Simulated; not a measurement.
# Pt2Si2, PBE: a self-consistent calculation at fixed positions

Program: an electronic-structure code (development build), plane waves with its own PAW datasets. The cell is a known structure type with other elements put in, then strained and with its atoms displaced. It was generated, and needn't be a real material.

## Input

Lengths are in Å, energies in eV and positions fractional. Keys for the starting density, mixing and convergence are left out.

```yaml
crystal:
  lattice:
    - [1.793357, 3.153074, -0.008872]
    - [-1.811687, 3.163657, -0.013315]
    - [0.005899, -0.017006, 4.742091]
  atoms:
    - { symbol: Pt, position: [0.986376, 0.985613, 0.998557] }
    - { symbol: Pt, position: [0.004903, 0.991853, 0.503125] }
    - { symbol: Si, position: [0.330753, 0.337491, 0.244779] }
    - { symbol: Si, position: [0.663329, 0.671044, 0.749412] }
kpoints:
  mp_grid: { grid: [6, 6, 4], shift: [0.5, 0.0, 0.0] }
magnetization:
  spin_polarized: false
scf:
  occupations: { method: fermi_dirac }
  lower_state_search: "off"
hamiltonian:
  pseudopotentials: { kind: paw }
  xc: pbe
basis:
  ecutwfc: 420
```

## Result

- Free energy: -26317.7602 eV per cell, -6579.4400 eV per atom (its zero depends on the PAW datasets)
- Energy extrapolated to zero smearing: -26317.7412 eV per cell
- Valence electrons: 44
- k-points at the start of the run: 72
- Spin: not polarised

Electrons near each atom are the smooth valence density's integral over a sphere (radii in Å: Pt 1.40, Si 1.40). The spheres may overlap, only waves up to 11 Å⁻¹ are summed, and the values aren't ionic charges.

| Atom | Electrons |
|---|---|
| Pt 1 | 17.98 |
| Pt 2 | 17.95 |
| Si 3 | 4.16 |
| Si 4 | 4.21 |

Long-wave Fourier components of the smooth valence density, as the integral over the cell of the density times exp(-iG·r), in electrons:

| h k l | d, Å | Re | Im |
|---|---|---|---|
| 0 0 1 | 4.742 | 0.07 | 0.42 |
| 1 1 0 | 3.158 | 21.3 | 2.25 |
| 0 1 0 | 3.139 | 21.3 | 1.65 |
| 1 0 0 | 3.123 | 21.2 | 0.60 |
| 1 1 -1 | 2.637 | -1.30 | 1.26 |
| 0 1 -1 | 2.624 | 1.11 | 0.04 |
| 1 1 1 | 2.620 | 0.95 | 1.76 |
| 0 1 1 | 2.611 | -1.16 | 0.66 |
| 1 0 -1 | 2.610 | 1.07 | 0.84 |
| 1 0 1 | 2.607 | -1.14 | 1.34 |
| 0 0 2 | 2.371 | 15.9 | -0.22 |
| 1 1 -2 | 1.903 | 11.5 | 1.28 |
| 0 1 -2 | 1.897 | 11.4 | 0.94 |
| 1 1 2 | 1.890 | 11.3 | 0.98 |

This state isn't known to be the ground state.
